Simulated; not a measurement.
# Cs2Cd2Br6, PBE: a self-consistent calculation at fixed positions

Program: an electronic-structure code (development build), plane waves with its own PAW datasets. The cell is strained, with displaced atoms. It was generated, and needn't be a real material.

## Input

Lengths are in Å, energies in eV and positions fractional. Keys for the starting density, mixing and convergence are left out.

```yaml
crystal:
  lattice:
    - [3.853846, 6.681509, -0.010157]
    - [-3.868761, 6.690121, 0.003008]
    - [-0.011485, -0.003601, 6.754607]
  atoms:
    - { symbol: Cs, position: [0.320438, 0.324024, 0.675404] }
    - { symbol: Cs, position: [0.64474, 0.673337, 0.121666] }
    - { symbol: Cd, position: [0.998775, 0.973749, 0.410346] }
    - { symbol: Cd, position: [0.967884, 0.024049, 0.857517] }
    - { symbol: Br, position: [0.369043, 0.821079, 0.678856] }
    - { symbol: Br, position: [0.124862, 0.176457, 0.164983] }
    - { symbol: Br, position: [0.865185, 0.361778, 0.654851] }
    - { symbol: Br, position: [0.692045, 0.172929, 0.129476] }
    - { symbol: Br, position: [0.815431, 0.818194, 0.654837] }
    - { symbol: Br, position: [0.143442, 0.713663, 0.140625] }
kpoints:
  mp_grid: { grid: [3, 3, 3], shift: [0.5, 0.0, 0.5] }
magnetization:
  spin_polarized: false
scf:
  occupations: { method: fermi_dirac }
  lower_state_search: "off"
hamiltonian:
  pseudopotentials: { kind: paw }
  xc: pbe
basis:
  ecutwfc: 420
```

## Result

- Free energy: -44561.2719 eV per cell, -4456.1272 eV per atom (its zero depends on the PAW datasets)
- Energy extrapolated to zero smearing: -44561.2719 eV per cell
- Valence electrons: 100
- k-points at the start of the run: 14
- Spin: not polarised

Electrons near each atom are the smooth valence density's integral over a sphere (radii in Å: Cs 1.40, Cd 1.40, Br 1.40). The spheres may overlap, only waves up to 11 Å⁻¹ are summed, and the values aren't ionic charges.

| Atom | Electrons |
|---|---|
| Cs 1 | 6.68 |
| Cs 2 | 6.68 |
| Cd 3 | 18.61 |
| Cd 4 | 18.64 |
| Br 5 | 6.05 |
| Br 6 | 6.09 |
| Br 7 | 6.07 |
| Br 8 | 6.12 |
| Br 9 | 6.06 |
| Br 10 | 6.14 |

Long-wave Fourier components of the smooth valence density, as its integral over the cell times exp(-iG·r), in electrons:

| h k l | d, Å | Re | Im |
|---|---|---|---|
| 0 0 1 | 6.755 | -0.42 | 6.94 |
| 0 1 0 | 6.694 | 34.7 | 1.57 |
| 1 1 0 | 6.686 | 33.6 | -0.45 |
| 1 0 0 | 6.681 | 36.7 | 5.13 |
| 0 1 1 | 4.760 | 0.66 | -0.79 |
| 1 0 -1 | 4.758 | -2.95 | 2.03 |
| 1 1 -1 | 4.754 | 0.15 | -1.06 |
| 1 1 1 | 4.749 | 0.86 | -3.24 |
| 0 1 -1 | 4.749 | -5.82 | -4.61 |
| 1 0 1 | 4.742 | -5.50 | 4.48 |
| 1 2 0 | 3.864 | 31.4 | 5.65 |
| 1 -1 0 | 3.861 | 30.5 | 5.26 |
| 2 1 0 | 3.857 | 30.8 | 6.18 |
| 0 0 2 | 3.377 | -6.40 | 0.98 |

This state isn't known to be the ground state.
